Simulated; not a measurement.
# Mn2Sn4, PBE: a self-consistent calculation at fixed positions

Program: an electronic-structure code (development build), plane waves with its own PAW datasets. The cell is strained, with displaced atoms. It was generated, and needn't be a real material.

## Input

Lengths are in Å, energies in eV and positions fractional. Keys for the starting density, mixing and convergence are left out.

```yaml
crystal:
  lattice:
    - [-0.023506, -0.019432, 5.354741]
    - [3.246333, -3.263725, 2.674875]
    - [3.290415, 3.284301, -2.703671]
  atoms:
    - { symbol: Mn, position: [0.201201, 0.992106, 0.961933] }
    - { symbol: Mn, position: [0.701284, 0.033985, 6.4e-05] }
    - { symbol: Sn, position: [0.61154, 0.504945, 0.786435] }
    - { symbol: Sn, position: [0.106809, 0.251255, 0.462744] }
    - { symbol: Sn, position: [0.342101, 0.530924, 0.193363] }
    - { symbol: Sn, position: [0.79264, 0.828266, 0.514368] }
kpoints:
  mp_grid: { grid: [4, 4, 4], shift: [0.5, 0.0, 0.0] }
magnetization:
  spin_polarized: false
scf:
  occupations: { method: fermi_dirac }
  lower_state_search: "off"
hamiltonian:
  pseudopotentials: { kind: paw }
  xc: pbe
basis:
  ecutwfc: 420
```

## Result

- Free energy: -31892.6487 eV per cell, -5315.4415 eV per atom (its zero depends on the PAW datasets)
- Energy extrapolated to zero smearing: -31892.5312 eV per cell
- Valence electrons: 86
- k-points at the start of the run: 32
- Spin: not polarised

Electrons near each atom are the smooth valence density's integral over a sphere (radii in Å: Mn 1.40, Sn 1.40). The spheres may overlap, only waves up to 11 Å⁻¹ are summed, and the values aren't ionic charges.

| Atom | Electrons |
|---|---|
| Mn 1 | 14.55 |
| Mn 2 | 14.51 |
| Sn 3 | 12.37 |
| Sn 4 | 12.35 |
| Sn 5 | 12.38 |
| Sn 6 | 12.40 |

Long-wave Fourier components of the smooth valence density, as its integral over the cell times exp(-iG·r), in electrons:

| h k l | d, Å | Re | Im |
|---|---|---|---|
| 0 0 1 | 4.634 | 10.0 | 1.88 |
| 0 1 0 | 4.605 | 8.75 | -0.91 |
| 1 0 -1 | 4.160 | -0.30 | -1.70 |
| 1 1 -1 | 4.155 | 7.11 | 0.22 |
| 1 0 0 | 4.125 | -2.69 | 1.52 |
| 1 1 0 | 4.125 | 4.09 | 0.30 |
| 0 1 1 | 3.268 | 10.8 | 2.19 |
| 0 1 -1 | 3.264 | 13.9 | -2.85 |
| 2 1 -1 | 2.677 | 9.72 | -1.87 |
| 1 0 -2 | 2.582 | 12.8 | 0.56 |
| 1 1 -2 | 2.580 | -28.1 | 2.29 |
| 1 -1 -1 | 2.565 | -24.8 | -9.39 |
| 1 2 -1 | 2.562 | 18.7 | -3.47 |
| 1 1 1 | 2.558 | 24.1 | 3.81 |

This state isn't known to be the ground state.
